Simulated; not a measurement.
# Mo2Bi4Cl, PBE: a self-consistent calculation at fixed positions

Program: an electronic-structure code (development build), plane waves with its own PAW datasets. The cell is a crystal's, with a point defect. It was generated, and needn't be a real material.

## Input

Lengths are in Å, energies in eV and positions fractional. Keys for the starting density, mixing and convergence are left out.

```yaml
crystal:
  lattice:
    - [-3.402657, 3.41175, 2.920131]
    - [3.426767, -3.406635, 2.942336]
    - [3.37723, 3.381207, -2.914152]
  atoms:
    - { symbol: Mo, position: [0.257495, 0.25601, 0.999522] }
    - { symbol: Mo, position: [0.755224, 0.745508, 0.008031] }
    - { symbol: Bi, position: [0.660603, 0.156713, 0.807955] }
    - { symbol: Bi, position: [0.152989, 0.356515, 0.506742] }
    - { symbol: Bi, position: [0.339364, 0.8394, 0.188736] }
    - { symbol: Bi, position: [0.846002, 0.659284, 0.506203] }
    - { symbol: Cl, position: [0.99532, 0.460006, 0.773329] }
kpoints:
  mp_grid: { grid: [4, 4, 4], shift: [0.5, 0.5, 0.0] }
magnetization:
  spin_polarized: false
scf:
  occupations: { method: fermi_dirac }
  lower_state_search: "off"
hamiltonian:
  pseudopotentials: { kind: paw }
  xc: pbe
basis:
  ecutwfc: 420
```

## Result

- Free energy: -60559.5340 eV per cell, -8651.3620 eV per atom (its zero depends on the PAW datasets)
- Energy extrapolated to zero smearing: -60559.4391 eV per cell
- Valence electrons: 95
- k-points at the start of the run: 32
- Spin: not polarised

Electrons near each atom are the smooth valence density's integral over a sphere (radii in Å: Mo 1.40, Bi 1.40, Cl 1.28). The spheres may overlap, only waves up to 11 Å⁻¹ are summed, and the values aren't ionic charges.

| Atom | Electrons |
|---|---|
| Mo 1 | 12.75 |
| Mo 2 | 12.71 |
| Bi 3 | 13.54 |
| Bi 4 | 13.46 |
| Bi 5 | 13.24 |
| Bi 6 | 13.18 |
| Cl 7 | 7.88 |

Long-wave Fourier components of the smooth valence density, as its integral over the cell times exp(-iG·r), in electrons:

| h k l | d, Å | Re | Im |
|---|---|---|---|
| 1 -1 0 | 4.825 | 1.79 | 1.03 |
| 0 0 1 | 4.789 | 8.24 | 5.60 |
| 0 1 0 | 4.459 | -6.35 | -0.40 |
| 1 0 0 | 4.442 | 5.62 | 0.16 |
| 0 1 -1 | 4.434 | -3.24 | 4.39 |
| 1 0 -1 | 4.423 | 0.59 | -5.54 |
| 1 -1 -1 | 3.402 | 5.50 | 3.36 |
| 1 -1 1 | 3.396 | 3.22 | -4.76 |
| 1 1 -1 | 2.931 | 14.3 | 3.30 |
| 1 -2 0 | 2.714 | -19.4 | -2.55 |
| 1 -2 1 | 2.707 | 22.0 | 3.16 |
| 0 1 1 | 2.703 | 22.0 | -3.36 |
| 2 -1 0 | 2.702 | 18.1 | 1.13 |
| 2 -1 -1 | 2.699 | -21.8 | 1.80 |

This state isn't known to be the ground state.
